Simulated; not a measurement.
# Co2O6La2, r2SCAN +U: a self-consistent calculation at fixed positions

Program: an electronic-structure code (development build), plane waves with its own PAW datasets. The cell is a known structure type with other elements put in, at an estimated volume. It was generated, and needn't be a real material.

## Input

Lengths are in Å, energies in eV and positions fractional. Keys for the starting density, mixing and convergence are left out.

```yaml
crystal:
  lattice:
    - [3.91944024, 0.0, 0.0]
    - [0.0, 3.91944024, 0.0]
    - [0.0, 0.0, 7.83888048]
  atoms:
    - { symbol: Co, position: [0.0, 0.0, 0.0], spin: 3.0 }
    - { symbol: Co, position: [0.0, 0.0, 0.5], spin: 3.0 }
    - { symbol: O, position: [0.5, 0.0, 0.0] }
    - { symbol: O, position: [0.5, 0.0, 0.5] }
    - { symbol: O, position: [0.0, 0.5, 0.0] }
    - { symbol: O, position: [0.0, 0.5, 0.5] }
    - { symbol: O, position: [0.0, 0.0, 0.25] }
    - { symbol: O, position: [0.0, 0.0, 0.75] }
    - { symbol: La, position: [0.5, 0.5, 0.25] }
    - { symbol: La, position: [0.5, 0.5, 0.75] }
kpoints:
  mp_grid: { grid: [5, 5, 3], shift: [0.0, 0.0, 0.0] }
magnetization:
  spin_polarized: true
scf:
  occupations: { method: fermi_dirac, width: 0.096 }
hamiltonian:
  pseudopotentials: { kind: paw }
  xc: r2scan
  hubbard:
    sites: [{ species: Co, l: d, u_eff: 2.81 }]
    projectors: all-electron-ortho-atomic
basis:
  ecutwfc: 500
```

## Result

- Free energy: -26210.8700 eV per cell, -2621.0870 eV per atom (its zero depends on the PAW datasets)
- Energy extrapolated to zero smearing: -26210.8470 eV per cell
- Valence electrons: 92
- k-points at the start of the run: 38 (the crystal's symmetry wasn't imposed)
- Spin: collinear
- Total spin moment of the cell: about 4.0 μB

Electrons near each atom are the smooth valence density's integral over a sphere (radii in Å: Co 1.39, O 0.95, La 1.40). The spheres may overlap, only waves up to 11 Å⁻¹ are summed, and the values aren't ionic charges. The spin moments are the program's own, from other spheres that don't overlap.

| Atom | Electrons | Spin moment, μB |
|---|---|---|
| Co 1 | 17.31 | 2.07 |
| Co 2 | 17.31 | 2.07 |
| O 3 | 5.71 | -0.08 |
| O 4 | 5.71 | -0.08 |
| O 5 | 5.71 | -0.08 |
| O 6 | 5.71 | -0.08 |
| O 7 | 5.71 | -0.07 |
| O 8 | 5.71 | -0.07 |
| La 9 | 8.02 | 0.01 |
| La 10 | 8.02 | 0.01 |

Long-wave Fourier components of the smooth valence density, as its integral over the cell times exp(-iG·r), in electrons:

| h k l | d, Å | Re | Im |
|---|---|---|---|
| 0 0 2 | 3.919 | 26.5 | 0.00 |
| 0 1 0 | 3.919 | 26.5 | 0.00 |
| 1 0 0 | 3.919 | 26.5 | 0.00 |
| 0 1 1 | 3.506 | 0.02 | 0.00 |
| 0 1 -1 | 3.506 | -0.02 | 0.00 |
| 0 1 2 | 2.772 | 22.0 | 0.00 |
| 0 1 -2 | 2.772 | 22.0 | 0.00 |
| 1 0 2 | 2.772 | 22.1 | 0.00 |
| 1 0 -2 | 2.772 | 22.0 | 0.00 |
| 1 1 0 | 2.772 | 22.0 | 0.00 |
| 1 -1 0 | 2.772 | 22.0 | 0.00 |
| 1 1 1 | 2.613 | 0.06 | 0.00 |
| 1 1 -1 | 2.613 | 0.04 | 0.00 |
| 1 -1 1 | 2.613 | -0.06 | 0.00 |

This state isn't known to be the ground state.
